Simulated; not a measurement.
# Te4Se2La, revPBE: a self-consistent calculation at fixed positions

Program: an electronic-structure code (development build), plane waves with its own PAW datasets. The cell is a crystal's, with a point defect. It was generated, and needn't be a real material.

## Input

Lengths are in Å, energies in eV and positions fractional. Keys for the starting density, mixing and convergence are left out.

```yaml
crystal:
  lattice:
    - [4.418067, 0.016725, -0.041938]
    - [2.159582, -13.268835, 0.197031]
    - [0.042055, 0.073936, -4.366306]
  atoms:
    - { symbol: Te, position: [0.934161, 0.134852, 0.766645] }
    - { symbol: Te, position: [0.086725, 0.856094, 0.231111] }
    - { symbol: Te, position: [0.579843, 0.866413, 0.788709] }
    - { symbol: Te, position: [0.446913, 0.15171, 0.250157] }
    - { symbol: Se, position: [0.282285, 0.403073, 0.768353] }
    - { symbol: Se, position: [0.723207, 0.608424, 0.295573] }
    - { symbol: La, position: [0.203708, 0.638629, 0.708727] }
kpoints:
  mp_grid: { grid: [4, 2, 4], shift: [0.0, 0.5, 0.5] }
magnetization:
  spin_polarized: false
scf:
  occupations: { method: fermi_dirac }
  lower_state_search: "off"
hamiltonian:
  pseudopotentials: { kind: paw }
  xc: revpbe
total_charge: -1
basis:
  ecutwfc: 420
```

## Result

- Free energy: -45144.2878 eV per cell, -6449.1840 eV per atom (its zero depends on the PAW datasets)
- Energy extrapolated to zero smearing: -45144.1726 eV per cell
- Valence electrons: 108
- k-points at the start of the run: 16
- Spin: not polarised

Electrons near each atom are the smooth valence density's integral over a sphere (radii in Å: Te 1.40, Se 1.40, La 1.40). The spheres may overlap, only waves up to 11 Å⁻¹ are summed, and the values aren't ionic charges.

| Atom | Electrons |
|---|---|
| Te 1 | 13.98 |
| Te 2 | 14.07 |
| Te 3 | 14.05 |
| Te 4 | 13.97 |
| Se 5 | 14.72 |
| Se 6 | 15.08 |
| La 7 | 8.18 |

Long-wave Fourier components of the smooth valence density, as its integral over the cell times exp(-iG·r), in electrons:

| h k l | d, Å | Re | Im |
|---|---|---|---|
| 0 1 0 | 13.271 | 7.41 | 8.20 |
| 0 2 0 | 6.636 | -4.47 | -8.48 |
| 0 3 0 | 4.424 | -27.4 | 4.05 |
| 0 0 1 | 4.364 | 1.63 | 6.25 |
| 1 0 0 | 4.362 | -3.64 | -5.51 |
| 1 1 0 | 4.353 | -7.15 | 8.06 |
| 0 1 -1 | 4.187 | -4.29 | 1.21 |
| 0 1 1 | 4.105 | 16.7 | -5.38 |
| 1 -1 0 | 3.963 | 12.5 | 2.32 |
| 1 2 0 | 3.941 | 19.2 | -1.88 |
| 0 2 -1 | 3.703 | 16.7 | 4.31 |
| 0 2 1 | 3.592 | -18.0 | 13.3 |
| 1 -2 0 | 3.407 | -19.3 | 2.77 |
| 1 3 0 | 3.384 | -17.7 | -3.86 |

This state isn't known to be the ground state.
